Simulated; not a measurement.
# IN2Ca4, PBE: a self-consistent calculation at fixed positions

Program: an electronic-structure code (development build), plane waves with its own PAW datasets. The cell is a crystal's, with a point defect. It was generated, and needn't be a real material.

## Input

Lengths are in Å, energies in eV and positions fractional. Keys for the starting density, mixing and convergence are left out.

```yaml
crystal:
  lattice:
    - [1.968482, 3.449801, -0.026063]
    - [-1.964867, 3.447714, -0.00078]
    - [-0.14465, -0.088668, 21.92977]
  atoms:
    - { symbol: I, position: [0.641032, 0.656246, 0.241924] }
    - { symbol: "N", position: [0.977821, 0.011548, 0.99824] }
    - { symbol: "N", position: [0.96028, 0.015596, 0.499536] }
    - { symbol: Ca, position: [0.343633, 0.308518, 0.082551] }
    - { symbol: Ca, position: [0.639806, 0.671175, 0.59347] }
    - { symbol: Ca, position: [0.354966, 0.324024, 0.419829] }
    - { symbol: Ca, position: [0.649196, 0.646506, 0.910944] }
kpoints:
  mp_grid: { grid: [5, 5, 1], shift: [0.5, 0.0, 0.5] }
magnetization:
  spin_polarized: false
scf:
  occupations: { method: fermi_dirac, width: 0.0138 }
  lower_state_search: "off"
hamiltonian:
  pseudopotentials: { kind: paw }
  xc: pbe
basis:
  ecutwfc: 420
```

## Result

- Free energy: -15546.4923 eV per cell, -2220.9275 eV per atom (its zero depends on the PAW datasets)
- Energy extrapolated to zero smearing: -15546.4872 eV per cell
- Valence electrons: 67
- k-points at the start of the run: 13
- Spin: not polarised

Electrons near each atom are the smooth valence density's integral over a sphere (radii in Å: I 1.40, N 1.02, Ca 1.40). The spheres may overlap, only waves up to 11 Å⁻¹ are summed, and the values aren't ionic charges.

| Atom | Electrons |
|---|---|
| I 1 | 15.01 |
| N 2 | 4.36 |
| N 3 | 4.36 |
| Ca 4 | 8.25 |
| Ca 5 | 8.24 |
| Ca 6 | 8.28 |
| Ca 7 | 8.25 |

Long-wave Fourier components of the smooth valence density, as its integral over the cell times exp(-iG·r), in electrons:

| h k l | d, Å | Re | Im |
|---|---|---|---|
| 0 0 1 | 21.928 | 0.93 | -15.7 |
| 0 0 2 | 10.964 | 11.2 | -1.89 |
| 0 0 3 | 7.309 | -2.05 | 15.4 |
| 0 0 4 | 5.482 | 6.49 | 4.02 |
| 0 0 5 | 4.386 | 3.29 | -16.7 |
| 0 0 6 | 3.655 | -28.2 | -1.56 |
| 1 1 0 | 3.449 | -5.87 | -10.9 |
| 1 0 0 | 3.418 | -14.2 | 9.78 |
| 0 1 0 | 3.415 | -10.1 | 7.66 |
| 1 1 -1 | 3.411 | -1.11 | -5.79 |
| 1 1 1 | 3.403 | 0.20 | 2.52 |
| 1 0 -1 | 3.385 | 1.65 | -6.37 |
| 0 1 1 | 3.378 | -2.22 | 5.14 |
| 0 1 -1 | 3.371 | 1.16 | -5.01 |

This state isn't known to be the ground state.
